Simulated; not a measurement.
# Rh5Pr, PBE: a self-consistent calculation at fixed positions

Program: an electronic-structure code (development build), plane waves with its own PAW datasets. The cell is a known structure type with other elements put in, then strained and with its atoms displaced. It was generated, and needn't be a real material.

## Input

Lengths are in Å, energies in eV and positions fractional. Keys for the starting density, mixing and convergence are left out.

```yaml
crystal:
  lattice:
    - [5.006787, -0.222271, -0.12784]
    - [-2.695886, 4.518853, 0.038882]
    - [-0.106778, -0.024148, 4.343781]
  atoms:
    - { symbol: Rh, position: [0.323751, 0.668158, 0.992643] }
    - { symbol: Rh, position: [0.670756, 0.33105, 0.998506] }
    - { symbol: Pr, position: [0.010126, 0.005381, 0.003] }
    - { symbol: Rh, position: [0.500332, 0.000794, 0.493082] }
    - { symbol: Rh, position: [0.507079, 0.509771, 0.506828] }
    - { symbol: Rh, position: [0.981943, 0.488511, 0.496825] }
kpoints:
  mp_grid: { grid: [4, 4, 4], shift: [0.0, 0.5, 0.5] }
magnetization:
  spin_polarized: false
scf:
  occupations: { method: fermi_dirac }
  lower_state_search: "off"
hamiltonian:
  pseudopotentials: { kind: paw }
  xc: pbe
basis:
  ecutwfc: 420
```

## Result

- Free energy: -38949.9261 eV per cell, -6491.6543 eV per atom (its zero depends on the PAW datasets)
- Energy extrapolated to zero smearing: -38949.7142 eV per cell
- Valence electrons: 98
- k-points at the start of the run: 32
- Spin: not polarised

Electrons near each atom are the smooth valence density's integral over a sphere (radii in Å: Rh 1.40, Pr 1.40). The spheres may overlap, only waves up to 11 Å⁻¹ are summed, and the values aren't ionic charges.

| Atom | Electrons |
|---|---|
| Rh 1 | 16.52 |
| Rh 2 | 16.58 |
| Pr 3 | 10.52 |
| Rh 4 | 16.64 |
| Rh 5 | 16.52 |
| Rh 6 | 16.78 |

Long-wave Fourier components of the smooth valence density, as its integral over the cell times exp(-iG·r), in electrons:

| h k l | d, Å | Re | Im |
|---|---|---|---|
| 1 -1 0 | 4.512 | -20.0 | -0.86 |
| 0 1 0 | 4.394 | -18.2 | -0.53 |
| 0 0 1 | 4.339 | -5.02 | 0.32 |
| 1 0 0 | 4.182 | -17.4 | 1.37 |
| 1 -1 -1 | 3.190 | 5.34 | -0.80 |
| 0 1 -1 | 3.111 | 6.39 | 1.09 |
| 1 0 -1 | 3.089 | 6.26 | -1.70 |
| 1 -1 1 | 3.069 | 4.32 | 0.66 |
| 0 1 1 | 3.065 | 5.46 | -1.19 |
| 1 0 1 | 2.939 | 6.51 | -2.76 |
| 1 -2 0 | 2.630 | 13.7 | -0.86 |
| 2 -1 0 | 2.494 | 12.8 | -0.95 |
| 1 1 0 | 2.434 | 12.4 | -2.49 |
| 1 -2 -1 | 2.263 | 27.0 | 0.91 |

This state isn't known to be the ground state.
